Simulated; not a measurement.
# MoSi, a composed functional: a self-consistent calculation at fixed positions

Program: an electronic-structure code (development build), plane waves with its own PAW datasets. The cell is a known structure type with other elements put in, then strained and with its atoms displaced. It was generated, and needn't be a real material.

## Input

Lengths are in Å, energies in eV and positions fractional. Keys for the starting density, mixing and convergence are left out.

```yaml
crystal:
  lattice:
    - [0.000112, 2.438418, 2.438056]
    - [2.438457, 0.00049, 2.437678]
    - [2.438454, 2.438037, 0.000493]
  atoms:
    - { symbol: Mo, position: [0.985235, 0.975357, 0.042369] }
    - { symbol: Si, position: [0.489524, 0.512447, 0.479171] }
kpoints:
  mp_grid: { grid: [6, 6, 6], shift: [0.0, 0.0, 0.0] }
magnetization:
  spin_polarized: false
scf:
  occupations: { method: fermi_dirac }
  lower_state_search: "off"
hamiltonian:
  pseudopotentials: { kind: paw }
  xc:
    exchange: { pbe: { weight: 1.0, kappa: 0.457, mu: 0.2004 } }
    correlation: lyp
basis:
  ecutwfc: 420
```

## Result

- Free energy: -5561.9147 eV per cell, -2780.9573 eV per atom (its zero depends on the PAW datasets)
- Energy extrapolated to zero smearing: -5561.8921 eV per cell
- Valence electrons: 18
- k-points at the start of the run: 112
- Spin: not polarised

Electrons near each atom are the smooth valence density's integral over a sphere (radii in Å: Mo 1.40, Si 1.40). The spheres may overlap, only waves up to 11 Å⁻¹ are summed, and the values aren't ionic charges.

| Atom | Electrons |
|---|---|
| Mo 1 | 13.07 |
| Si 2 | 4.20 |

Long-wave Fourier components of the smooth valence density, as its integral over the cell times exp(-iG·r), in electrons:

| h k l | d, Å | Re | Im |
|---|---|---|---|
| 1 1 1 | 2.816 | 6.31 | -0.27 |
| 1 0 0 | 2.815 | 6.27 | 0.61 |
| 0 1 0 | 2.815 | 6.22 | 1.23 |
| 0 0 1 | 2.815 | 6.05 | -2.09 |
| 0 1 1 | 2.438 | 6.48 | -0.64 |
| 1 0 1 | 2.438 | 6.40 | -0.92 |
| 1 1 0 | 2.438 | 6.33 | 1.46 |
| 1 1 2 | 1.724 | 2.94 | -0.90 |
| 2 1 1 | 1.724 | 3.04 | 0.22 |
| 1 -1 0 | 1.724 | 3.05 | -0.20 |
| 1 2 1 | 1.724 | 3.03 | 0.42 |
| 1 0 -1 | 1.724 | 2.87 | 1.11 |
| 0 1 -1 | 1.724 | 2.79 | 1.30 |
| 1 2 2 | 1.470 | 2.27 | -0.23 |

This state isn't known to be the ground state.
